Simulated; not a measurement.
# CsCrP2S7, a composed functional: a self-consistent calculation at fixed positions

Program: an electronic-structure code (development build), plane waves with its own PAW datasets. The cell is strained, with displaced atoms. It was generated, and needn't be a real material.

## Input

Lengths are in Å, energies in eV and positions fractional. Keys for the starting density, mixing and convergence are left out.

```yaml
crystal:
  lattice:
    - [4.355343, 4.810809, -0.121831]
    - [4.262851, -4.727612, 0.017383]
    - [0.974168, 0.106204, -6.874308]
  atoms:
    - { symbol: Cs, position: [0.896443, 0.09862, 0.991741] }
    - { symbol: Cr, position: [0.472146, 0.494715, 0.480928] }
    - { symbol: P, position: [0.931668, 0.681946, 0.579898] }
    - { symbol: P, position: [0.335001, 0.054065, 0.41437] }
    - { symbol: S, position: [0.671012, 0.648088, 0.765858] }
    - { symbol: S, position: [0.339244, 0.320488, 0.229073] }
    - { symbol: S, position: [0.868055, 0.527999, 0.311593] }
    - { symbol: S, position: [0.459165, 0.140231, 0.665675] }
    - { symbol: S, position: [0.158559, 0.562258, 0.700005] }
    - { symbol: S, position: [0.463276, 0.83833, 0.308804] }
    - { symbol: S, position: [0.011728, 0.987328, 0.515279] }
kpoints:
  mp_grid: { grid: [3, 3, 3], shift: [0.5, 0.5, 0.0] }
magnetization:
  spin_polarized: false
scf:
  occupations: { method: fermi_dirac }
  lower_state_search: "off"
hamiltonian:
  pseudopotentials: { kind: paw }
  xc: { exchange: r2scan, correlation: pbe }
basis:
  ecutwfc: 500
```

## Result

- Free energy: -16931.8896 eV per cell, -1539.2627 eV per atom (its zero depends on the PAW datasets)
- Energy extrapolated to zero smearing: -16931.7809 eV per cell
- Valence electrons: 75
- k-points at the start of the run: 14
- Spin: not polarised

Electrons near each atom are the smooth valence density's integral over a sphere (radii in Å: Cs 1.40, Cr 1.40, P 1.39, S 1.32). The spheres may overlap, only waves up to 11 Å⁻¹ are summed, and the values aren't ionic charges.

| Atom | Electrons |
|---|---|
| Cs 1 | 6.69 |
| Cr 2 | 13.12 |
| P 3 | 5.74 |
| P 4 | 5.85 |
| S 5 | 5.50 |
| S 6 | 5.49 |
| S 7 | 5.26 |
| S 8 | 5.40 |
| S 9 | 5.56 |
| S 10 | 5.77 |
| S 11 | 5.73 |

Long-wave Fourier components of the smooth valence density, as its integral over the cell times exp(-iG·r), in electrons:

| h k l | d, Å | Re | Im |
|---|---|---|---|
| 0 0 1 | 6.860 | -24.4 | -0.97 |
| 1 0 0 | 6.400 | -9.10 | -2.85 |
| 0 1 0 | 6.305 | -8.93 | 0.95 |
| 1 0 1 | 5.025 | 8.44 | 12.2 |
| 0 1 1 | 4.875 | 6.81 | -5.87 |
| 1 -1 0 | 4.767 | 14.4 | -3.16 |
| 0 1 -1 | 4.440 | 13.7 | -4.58 |
| 1 0 -1 | 4.396 | 14.4 | 3.06 |
| 1 1 0 | 4.259 | 3.13 | 2.28 |
| 1 -1 1 | 3.968 | -7.58 | 8.47 |
| 1 1 1 | 3.893 | -8.94 | -1.80 |
| 1 -1 -1 | 3.864 | -8.56 | 9.18 |
| 0 0 2 | 3.430 | 3.58 | 1.77 |
| 1 1 -1 | 3.394 | 0.54 | -2.27 |

This state isn't known to be the ground state.
